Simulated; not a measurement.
# WSr2O6Co, r2SCAN +U: a self-consistent calculation at fixed positions

Program: an electronic-structure code (development build), plane waves with its own PAW datasets. The cell is strained, with displaced atoms. It was generated, and needn't be a real material.

## Input

Lengths are in Å, energies in eV and positions fractional. Keys for the starting density, mixing and convergence are left out.

```yaml
crystal:
  lattice:
    - [-0.007722, 4.087241, 4.090352]
    - [4.092421, -0.02446, 4.107091]
    - [4.04198, 4.053539, 0.025981]
  atoms:
    - { symbol: W, position: [0.9761, 0.990956, 0.048264] }
    - { symbol: Sr, position: [0.283558, 0.244464, 0.256748] }
    - { symbol: Sr, position: [0.707469, 0.717444, 0.822552] }
    - { symbol: O, position: [0.731671, 0.253706, 0.307715] }
    - { symbol: O, position: [0.308352, 0.734823, 0.231196] }
    - { symbol: O, position: [0.239553, 0.773105, 0.737908] }
    - { symbol: O, position: [0.735577, 0.262079, 0.74973] }
    - { symbol: O, position: [0.306362, 0.262011, 0.713124] }
    - { symbol: O, position: [0.779637, 0.761909, 0.205946] }
    - { symbol: Co, position: [0.472599, 0.520543, 0.504801] }
kpoints:
  mp_grid: { grid: [4, 4, 4], shift: [0.0, 0.5, 0.0] }
magnetization:
  spin_polarized: true
scf:
  occupations: { method: fermi_dirac }
hamiltonian:
  pseudopotentials: { kind: paw }
  xc: r2scan
  hubbard:
    projectors: all-electron-ortho-atomic
    sites:
      - { species: Co, l: d, u_eff: 4.23 }
      - { species: O, l: p, u_eff: 6.89 }
basis:
  ecutwfc: 500
```

## Result

- Free energy: -26040.0252 eV per cell, -2604.0025 eV per atom (its zero depends on the PAW datasets)
- Energy extrapolated to zero smearing: -26040.0161 eV per cell
- Valence electrons: 87
- k-points at the start of the run: 32
- Spin: collinear
- Total spin moment of the cell: about 3.0 μB

Electrons near each atom are the smooth valence density's integral over a sphere (radii in Å: W 1.40, Sr 1.40, O 0.95, Co 1.39). The spheres may overlap, only waves up to 11 Å⁻¹ are summed, and the values aren't ionic charges. The spin moments are the program's own, from other spheres that don't overlap.

| Atom | Electrons | Spin moment, μB |
|---|---|---|
| W 1 | 12.39 | -0.35 |
| Sr 2 | 7.93 | 0.00 |
| Sr 3 | 8.03 | 0.00 |
| O 4 | 5.77 | 0.03 |
| O 5 | 5.87 | 0.09 |
| O 6 | 5.77 | 0.05 |
| O 7 | 5.72 | 0.05 |
| O 8 | 5.80 | 0.20 |
| O 9 | 5.89 | 0.04 |
| Co 10 | 17.37 | 3.04 |

Long-wave Fourier components of the smooth valence density, as the integral over the cell of the density times exp(-iG·r), in electrons:

| h k l | d, Å | Re | Im |
|---|---|---|---|
| 0 1 0 | 4.746 | -5.67 | 2.09 |
| 1 0 0 | 4.720 | -11.2 | -0.58 |
| 1 1 1 | 4.708 | -6.38 | -0.98 |
| 0 0 1 | 4.668 | -3.64 | -2.50 |
| 1 1 0 | 4.086 | 22.4 | 3.08 |
| 1 0 1 | 4.082 | 21.1 | 3.42 |
| 0 1 1 | 4.071 | 20.9 | 2.21 |
| 1 -1 0 | 2.903 | 18.3 | 1.38 |
| 1 2 1 | 2.899 | 18.8 | 1.48 |
| 2 1 1 | 2.891 | 19.0 | 6.54 |
| 0 1 -1 | 2.884 | 17.3 | 8.17 |
| 1 0 -1 | 2.869 | 17.4 | 8.35 |
| 1 1 2 | 2.862 | 17.9 | -1.96 |
| 0 2 1 | 2.472 | -6.57 | 1.73 |

This state isn't known to be the ground state.
